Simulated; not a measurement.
# Ti4C2S2, r2SCAN0: a self-consistent calculation at fixed positions

Program: an electronic-structure code (development build), plane waves with its own PAW datasets. The cell matches entry 9008971 of the Crystallography Open Database, at 0.993 times its volume per atom.

## Input

Lengths are in Å, energies in eV and positions fractional. Keys for the starting density, mixing and convergence are left out.

```yaml
crystal:
  lattice:
    - [1.601264, 2.773469, 0.0]
    - [-1.601264, 2.773469, 0.0]
    - [0.0, 0.0, 11.173928]
  atoms:
    - { symbol: Ti, position: [0.33333, 0.33334, 0.099] }
    - { symbol: Ti, position: [0.66666, 0.66667, 0.599] }
    - { symbol: Ti, position: [0.33333, 0.33334, 0.401] }
    - { symbol: Ti, position: [0.66667, 0.66667, 0.901] }
    - { symbol: C, position: [0.0, 0.0, 0.0] }
    - { symbol: C, position: [0.0, 0.0, 0.5] }
    - { symbol: S, position: [0.66667, 0.66666, 0.25] }
    - { symbol: S, position: [0.33334, 0.33333, 0.75] }
kpoints:
  mp_grid: { grid: [4, 4, 1], shift: [0, 0, 0] }
magnetization:
  spin_polarized: false
scf:
  occupations: { method: fermi_dirac }
hamiltonian:
  pseudopotentials: { kind: paw }
  xc: r2scan0
basis:
  ecutwfc: 500
```

## Result

The hybrid ran on the mesh above. Its free energy and density were then corrected to a 6×6×2 mesh, by adding the change that an r2SCAN run showed between the two meshes.

- Free energy: -12337.4680 eV per cell, -1542.1835 eV per atom (its zero depends on the PAW datasets)
- Valence electrons: 68
- k-points at the start of the run: 4
- Spin: not polarised

Electrons near each atom are the smooth valence density's integral over a sphere (radii in Å: Ti 1.40, C 1.06, S 1.32). The spheres may overlap, only waves up to 11 Å⁻¹ are summed, and the values aren't ionic charges.

| Atom | Electrons |
|---|---|
| Ti 1 | 11.27 |
| Ti 2 | 11.27 |
| Ti 3 | 11.27 |
| Ti 4 | 11.27 |
| C 5 | 3.99 |
| C 6 | 3.99 |
| S 7 | 5.68 |
| S 8 | 5.68 |

Long-wave Fourier components of the smooth valence density, as its integral over the cell times exp(-iG·r), in electrons:

| h k l | d, Å | Re | Im |
|---|---|---|---|
| 0 0 2 | 5.587 | 10.6 | 0.00 |
| 0 0 4 | 2.793 | -12.3 | 0.00 |
| 0 1 0 | 2.773 | -11.3 | 0.00 |
| 1 0 0 | 2.773 | -11.3 | 0.00 |
| 1 1 0 | 2.773 | -11.3 | 0.00 |
| 0 1 1 | 2.692 | -9.54 | 0.00 |
| 0 1 -1 | 2.692 | 9.54 | 0.00 |
| 1 0 1 | 2.692 | -9.54 | 0.00 |
| 1 0 -1 | 2.692 | 9.54 | 0.00 |
| 1 1 1 | 2.692 | 9.54 | 0.00 |
| 1 1 -1 | 2.692 | -9.54 | 0.00 |
| 0 1 2 | 2.484 | 1.62 | 0.00 |
| 0 1 -2 | 2.484 | 1.62 | 0.00 |
| 1 0 2 | 2.484 | 1.62 | 0.00 |

This state isn't known to be the ground state.
